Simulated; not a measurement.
# Sn4S4, r2SCAN: a self-consistent calculation at fixed positions

Program: an electronic-structure code (development build), plane waves with its own PAW datasets. The cell is a known structure type with other elements put in, at an estimated volume. It was generated, and needn't be a real material.

## Input

Lengths are in Å, energies in eV and positions fractional. Keys for the starting density, mixing and convergence are left out.

```yaml
crystal:
  lattice:
    - [3.791181, 0.0, 0.0]
    - [-1.89559, 3.283264, 0.0]
    - [0.0, 0.0, 16.094825]
  atoms:
    - { symbol: Sn, position: [0.3333, 0.6667, 0.9] }
    - { symbol: Sn, position: [0.6666, 0.3333, 0.4] }
    - { symbol: Sn, position: [0.3333, 0.6667, 0.6] }
    - { symbol: Sn, position: [0.6667, 0.3334, 0.1] }
    - { symbol: S, position: [0.3333, 0.6667, 0.177] }
    - { symbol: S, position: [0.6666, 0.3333, 0.677] }
    - { symbol: S, position: [0.3333, 0.6667, 0.323] }
    - { symbol: S, position: [0.6667, 0.3334, 0.823] }
kpoints:
  mp_grid: { grid: [6, 6, 2], shift: [0.0, 0.0, 0.5] }
magnetization:
  spin_polarized: false
scf:
  occupations: { method: fermi_dirac }
  lower_state_search: "off"
hamiltonian:
  pseudopotentials: { kind: paw }
  xc: r2scan
basis:
  ecutwfc: 500
```

## Result

- Free energy: -27776.9610 eV per cell, -3472.1201 eV per atom (its zero depends on the PAW datasets)
- Energy extrapolated to zero smearing: -27776.9038 eV per cell
- Valence electrons: 80
- k-points at the start of the run: 21
- Spin: not polarised

Electrons near each atom are the smooth valence density's integral over a sphere (radii in Å: Sn 1.40, S 1.32). The spheres may overlap, only waves up to 11 Å⁻¹ are summed, and the values aren't ionic charges.

| Atom | Electrons |
|---|---|
| Sn 1 | 12.24 |
| Sn 2 | 12.24 |
| Sn 3 | 12.24 |
| Sn 4 | 12.24 |
| S 5 | 5.49 |
| S 6 | 5.49 |
| S 7 | 5.49 |
| S 8 | 5.49 |

Long-wave Fourier components of the smooth valence density, as the integral over the cell of the density times exp(-iG·r), in electrons:

| h k l | d, Å | Re | Im |
|---|---|---|---|
| 0 0 2 | 8.047 | 2.90 | 0.00 |
| 0 0 4 | 4.024 | -35.9 | 0.00 |
| 0 1 0 | 3.283 | -23.6 | 0.00 |
| 1 0 0 | 3.283 | -23.6 | 0.00 |
| 1 -1 0 | 3.283 | -23.6 | -0.01 |
| 0 1 1 | 3.217 | -8.32 | 0.00 |
| 0 1 -1 | 3.217 | 8.31 | 0.00 |
| 1 0 1 | 3.217 | 8.32 | 0.00 |
| 1 0 -1 | 3.217 | -8.31 | 0.00 |
| 1 -1 1 | 3.217 | -8.32 | 0.00 |
| 1 -1 -1 | 3.217 | 8.32 | 0.00 |
| 0 1 2 | 3.040 | -2.01 | 0.00 |
| 0 1 -2 | 3.040 | -2.01 | 0.00 |
| 1 0 2 | 3.040 | -2.01 | 0.00 |

This state isn't known to be the ground state.
